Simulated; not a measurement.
# Ga3Ta, HSE06: a self-consistent calculation at fixed positions

Program: an electronic-structure code (development build), plane waves with its own PAW datasets. The cell is strained, with displaced atoms. It was generated, and needn't be a real material.

## Input

Lengths are in Å, energies in eV and positions fractional. Keys for the starting density, mixing and convergence are left out.

```yaml
crystal:
  lattice:
    - [0.003557, 3.880609, -0.065166]
    - [3.753417, 0.003557, 0.001144]
    - [1.877138, 2.018942, -4.613778]
  atoms:
    - { symbol: Ga, position: [0.485509, 0.496623, 0.001094] }
    - { symbol: Ta, position: [0.035381, 0.995324, 0.995012] }
    - { symbol: Ga, position: [0.764513, 0.283085, 0.474692] }
    - { symbol: Ga, position: [0.262246, 0.788075, 0.508256] }
kpoints:
  mp_grid: { grid: [3, 3, 2], shift: [0, 0, 0] }
magnetization:
  spin_polarized: false
scf:
  occupations: { method: fermi_dirac }
hamiltonian:
  pseudopotentials: { kind: paw }
  xc: hse06
basis:
  ecutwfc: 420
```

## Result

The hybrid ran on the mesh above. Its free energy and density were then corrected to a 5×5×4 mesh, by adding the change that a PBE run showed between the two meshes.

- Free energy: -21283.6801 eV per cell, -5320.9200 eV per atom (its zero depends on the PAW datasets)
- Valence electrons: 52
- k-points at the start of the run: 10
- Spin: not polarised

Electrons near each atom are the smooth valence density's integral over a sphere (radii in Å: Ga 1.40, Ta 1.40). The spheres may overlap, only waves up to 11 Å⁻¹ are summed, and the values aren't ionic charges.

| Atom | Electrons |
|---|---|
| Ga 1 | 12.31 |
| Ta 2 | 11.16 |
| Ga 3 | 12.17 |
| Ga 4 | 12.13 |

Long-wave Fourier components of the smooth valence density, as its integral over the cell times exp(-iG·r), in electrons:

| h k l | d, Å | Re | Im |
|---|---|---|---|
| 0 0 1 | 4.580 | -1.27 | -0.94 |
| 1 0 1 | 3.616 | -0.14 | -2.45 |
| 1 0 0 | 3.530 | -2.10 | -2.65 |
| 0 1 0 | 3.474 | -1.81 | -0.02 |
| 0 1 1 | 3.472 | -4.47 | 0.74 |
| 1 1 1 | 2.700 | -2.34 | 4.26 |
| 1 -1 0 | 2.695 | -2.91 | -3.23 |
| 1 0 2 | 2.439 | -6.52 | -1.49 |
| 0 1 -1 | 2.369 | -1.95 | -0.62 |
| 0 1 2 | 2.368 | 0.18 | -0.07 |
| 1 0 -1 | 2.361 | -5.18 | -1.68 |
| 1 1 2 | 2.349 | 27.2 | -2.87 |
| 1 -1 1 | 2.347 | 27.4 | 2.49 |
| 1 1 0 | 2.303 | 26.6 | -4.64 |

This state isn't known to be the ground state.
